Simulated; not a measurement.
# Se4TiZr, PBE with spin-orbit coupling: a self-consistent calculation at fixed positions

Program: an electronic-structure code (development build), plane waves with its own PAW datasets. The cell is strained, with displaced atoms. It was generated, and needn't be a real material.

## Input

Lengths are in Å, energies in eV and positions fractional. Keys for the starting density, mixing and convergence are left out.

```yaml
crystal:
  lattice:
    - [6.370182, 0.017049, 0.109425]
    - [0.010255, 3.762421, 0.096009]
    - [0.111219, 0.162239, 6.372961]
  atoms:
    - { symbol: Se, position: [0.249495, 0.918495, 0.437259] }
    - { symbol: Se, position: [0.736132, 0.952871, 0.673123] }
    - { symbol: Ti, position: [0.019273, 0.004842, 0.031302], spin: 1, spin_axis: [0.99985, 0.00268, 0.01718] }
    - { symbol: Se, position: [0.292398, 0.497009, 0.806706] }
    - { symbol: Se, position: [0.765517, 0.597093, 0.159166] }
    - { symbol: Zr, position: [0.9752, 0.425981, 0.507276] }
kpoints:
  mp_grid: { grid: [3, 5, 3], shift: [0.0, 0.5, 0.5] }
magnetization:
  noncollinear: true
  spin_orbit: true
scf:
  occupations: { method: fermi_dirac }
hamiltonian:
  pseudopotentials: { kind: paw_fr }
  xc: pbe
basis:
  ecutwfc: 420
```

## Result

- Free energy: -28566.3575 eV per cell, -4761.0596 eV per atom (its zero depends on the PAW datasets)
- Energy extrapolated to zero smearing: -28566.3158 eV per cell
- Valence electrons: 88
- k-points at the start of the run: 45
- Spin: spinor wavefunctions
- Total spin moment of the cell: about (0.0, 0.0, 0.0) μB

Electrons near each atom are the smooth valence density's integral over a sphere (radii in Å: Se 1.40, Ti 1.40, Zr 1.40). The spheres may overlap, only waves up to 11 Å⁻¹ are summed, and the values aren't ionic charges. The spin moments are the program's own, under a smooth weight round each atom that overlaps its neighbours', so an atom can show some of a neighbour's spin and they needn't add up to the total.

| Atom | Electrons | Spin moment (x, y, z), μB |
|---|---|---|
| Se 1 | 15.07 | 0.00, 0.00, 0.00 |
| Se 2 | 15.06 | 0.00, 0.00, 0.00 |
| Ti 3 | 10.59 | 0.01, 0.00, 0.00 |
| Se 4 | 14.86 | 0.00, 0.00, 0.00 |
| Se 5 | 15.08 | 0.00, 0.00, 0.00 |
| Zr 6 | 10.11 | 0.00, 0.00, 0.00 |

Long-wave Fourier components of the smooth valence density, as its integral over the cell times exp(-iG·r), in electrons:

| h k l | d, Å | Re | Im |
|---|---|---|---|
| 1 0 0 | 6.367 | 16.5 | 0.67 |
| 0 0 1 | 6.364 | -6.94 | 7.10 |
| 1 0 1 | 4.581 | 6.62 | -0.43 |
| 1 0 -1 | 4.426 | -5.27 | 13.1 |
| 0 1 0 | 3.759 | 1.98 | 12.9 |
| 0 1 1 | 3.311 | -5.12 | 0.78 |
| 1 1 0 | 3.243 | -0.96 | -1.65 |
| 1 -1 0 | 3.231 | 7.16 | 3.38 |
| 2 0 0 | 3.184 | -29.9 | 6.03 |
| 0 0 2 | 3.182 | 1.49 | -7.61 |
| 0 1 -1 | 3.167 | -15.1 | -1.90 |
| 1 1 1 | 2.964 | -23.6 | 6.75 |
| 1 -1 -1 | 2.912 | 50.3 | -0.80 |
| 2 0 1 | 2.887 | 5.13 | -5.47 |

This state isn't known to be the ground state.
